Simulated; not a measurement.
# Be4Li4P4, r2SCAN: a self-consistent calculation at fixed positions

Program: an electronic-structure code (development build), plane waves with its own PAW datasets. The cell is strained, with displaced atoms. It was generated, and needn't be a real material.

## Input

Lengths are in Å, energies in eV and positions fractional. Keys for the starting density, mixing and convergence are left out.

```yaml
crystal:
  lattice:
    - [3.610327, -0.024995, -6.015923]
    - [-0.023223, 3.598389, 0.001062]
    - [3.63049, -0.021452, 6.028014]
  atoms:
    - { symbol: Be, position: [0.976165, 0.035314, 0.948686] }
    - { symbol: Be, position: [0.542148, 0.013848, 0.528434] }
    - { symbol: Be, position: [0.256299, 0.446313, 0.206349] }
    - { symbol: Be, position: [0.774155, 0.605692, 0.748442] }
    - { symbol: Li, position: [0.425924, 0.059104, 0.076037] }
    - { symbol: Li, position: [0.898369, 0.082478, 0.568105] }
    - { symbol: Li, position: [0.398438, 0.470715, 0.725416] }
    - { symbol: Li, position: [0.834974, 0.569506, 0.145216] }
    - { symbol: P, position: [0.175587, 0.960319, 0.391664] }
    - { symbol: P, position: [0.611395, 0.925414, 0.858063] }
    - { symbol: P, position: [0.121948, 0.529214, 0.9021] }
    - { symbol: P, position: [0.616442, 0.518082, 0.400071] }
kpoints:
  mp_grid: { grid: [3, 5, 3], shift: [0.0, 0.5, 0.5] }
magnetization:
  spin_polarized: false
scf:
  occupations: { method: fermi_dirac }
  lower_state_search: "off"
hamiltonian:
  pseudopotentials: { kind: paw }
  xc: r2scan
basis:
  ecutwfc: 500
```

## Result

- Free energy: -4235.0770 eV per cell, -352.9231 eV per atom (its zero depends on the PAW datasets)
- Energy extrapolated to zero smearing: -4235.0650 eV per cell
- Valence electrons: 40
- k-points at the start of the run: 23
- Spin: not polarised

Electrons near each atom are the smooth valence density's integral over a sphere (radii in Å: Be 1.31, Li 1.40, P 1.39). The spheres may overlap, only waves up to 11 Å⁻¹ are summed, and the values aren't ionic charges.

| Atom | Electrons |
|---|---|
| Be 1 | 2.15 |
| Be 2 | 2.35 |
| Be 3 | 2.30 |
| Be 4 | 2.47 |
| Li 5 | 2.84 |
| Li 6 | 2.92 |
| Li 7 | 3.15 |
| Li 8 | 2.83 |
| P 9 | 4.48 |
| P 10 | 4.89 |
| P 11 | 4.95 |
| P 12 | 4.83 |

Long-wave Fourier components of the smooth valence density, as the integral over the cell of the density times exp(-iG·r), in electrons:

| h k l | d, Å | Re | Im |
|---|---|---|---|
| 0 0 1 | 6.215 | 0.73 | 1.67 |
| 1 0 0 | 6.196 | -2.09 | 0.52 |
| 1 0 -1 | 6.022 | 3.43 | -0.51 |
| 1 0 1 | 3.620 | -0.50 | -1.82 |
| 0 1 0 | 3.598 | -0.35 | 1.31 |
| 1 0 -2 | 3.516 | 0.11 | 0.70 |
| 2 0 -1 | 3.506 | 1.02 | -1.56 |
| 0 1 -1 | 3.128 | -1.29 | 1.03 |
| 1 -1 0 | 3.127 | 1.18 | -0.41 |
| 0 0 2 | 3.107 | 1.25 | 2.17 |
| 0 1 1 | 3.099 | -1.25 | 1.03 |
| 2 0 0 | 3.098 | 0.65 | -0.73 |
| 1 1 0 | 3.096 | -1.43 | -0.19 |
| 1 -1 -1 | 3.090 | 2.25 | 0.49 |

This state isn't known to be the ground state.
